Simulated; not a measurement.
# BiBa2Sb2, HSE06: a self-consistent calculation at fixed positions

Program: an electronic-structure code (development build), plane waves with its own PAW datasets. The cell matches entry 4311687 of the Crystallography Open Database, at 1.019 times its volume per atom.

## Input

Lengths are in Å, energies in eV and positions fractional. Keys for the starting density, mixing and convergence are left out.

```yaml
crystal:
  lattice:
    - [-2.416695, 3.868543, 4.981734]
    - [4.833389, 0.0, 0.0]
    - [2.416695, 3.868543, -4.981734]
  atoms:
    - { symbol: Bi, position: [0.0, 0.0, 0.0] }
    - { symbol: Ba, position: [0.72021, 0.22021, 0.27979] }
    - { symbol: Ba, position: [0.27979, 0.77979, 0.72021] }
    - { symbol: Sb, position: [0.7016, 0.5, 0.7016] }
    - { symbol: Sb, position: [0.2984, 0.5, 0.2984] }
kpoints:
  mp_grid: { grid: [2, 3, 2], shift: [0, 0, 0] }
magnetization:
  spin_polarized: false
scf:
  occupations: { method: fermi_dirac }
hamiltonian:
  pseudopotentials: { kind: paw }
  xc: hse06
basis:
  ecutwfc: 420
```

## Result

The hybrid ran on the mesh above. Its free energy and density were then corrected to a 3×4×3 mesh, by adding the change that a PBE run showed between the two meshes.

- Free energy: -37291.3012 eV per cell, -7458.2602 eV per atom (its zero depends on the PAW datasets)
- Valence electrons: 65
- k-points at the start of the run: 6
- Spin: not polarised

Electrons near each atom are the smooth valence density's integral over a sphere (radii in Å: Bi 1.40, Ba 1.40, Sb 1.40). The spheres may overlap, only waves up to 11 Å⁻¹ are summed, and the values aren't ionic charges.

| Atom | Electrons |
|---|---|
| Bi 1 | 12.78 |
| Ba 2 | 7.35 |
| Ba 3 | 7.35 |
| Sb 4 | 13.09 |
| Sb 5 | 13.09 |

Long-wave Fourier components of the smooth valence density, as its integral over the cell times exp(-iG·r), in electrons:

| h k l | d, Å | Re | Im |
|---|---|---|---|
| 0 0 1 | 6.111 | 2.09 | 0.00 |
| 1 0 0 | 6.111 | 2.09 | 0.00 |
| 1 0 -1 | 4.982 | 23.9 | 0.00 |
| 0 1 0 | 4.349 | -9.96 | 0.00 |
| 1 -1 -1 | 4.349 | -9.96 | 0.00 |
| 0 1 1 | 4.099 | 6.49 | 0.00 |
| 1 -1 0 | 4.099 | 6.49 | 0.00 |
| 1 0 1 | 3.869 | 2.25 | 0.00 |
| 2 -1 -1 | 3.165 | 20.8 | 0.00 |
| 1 1 0 | 3.165 | 20.8 | 0.00 |
| 1 -1 -2 | 3.165 | 20.8 | 0.00 |
| 0 1 -1 | 3.165 | 20.8 | 0.00 |
| 0 0 2 | 3.055 | -13.4 | 0.00 |
| 2 0 0 | 3.055 | -13.4 | 0.00 |

This state isn't known to be the ground state.
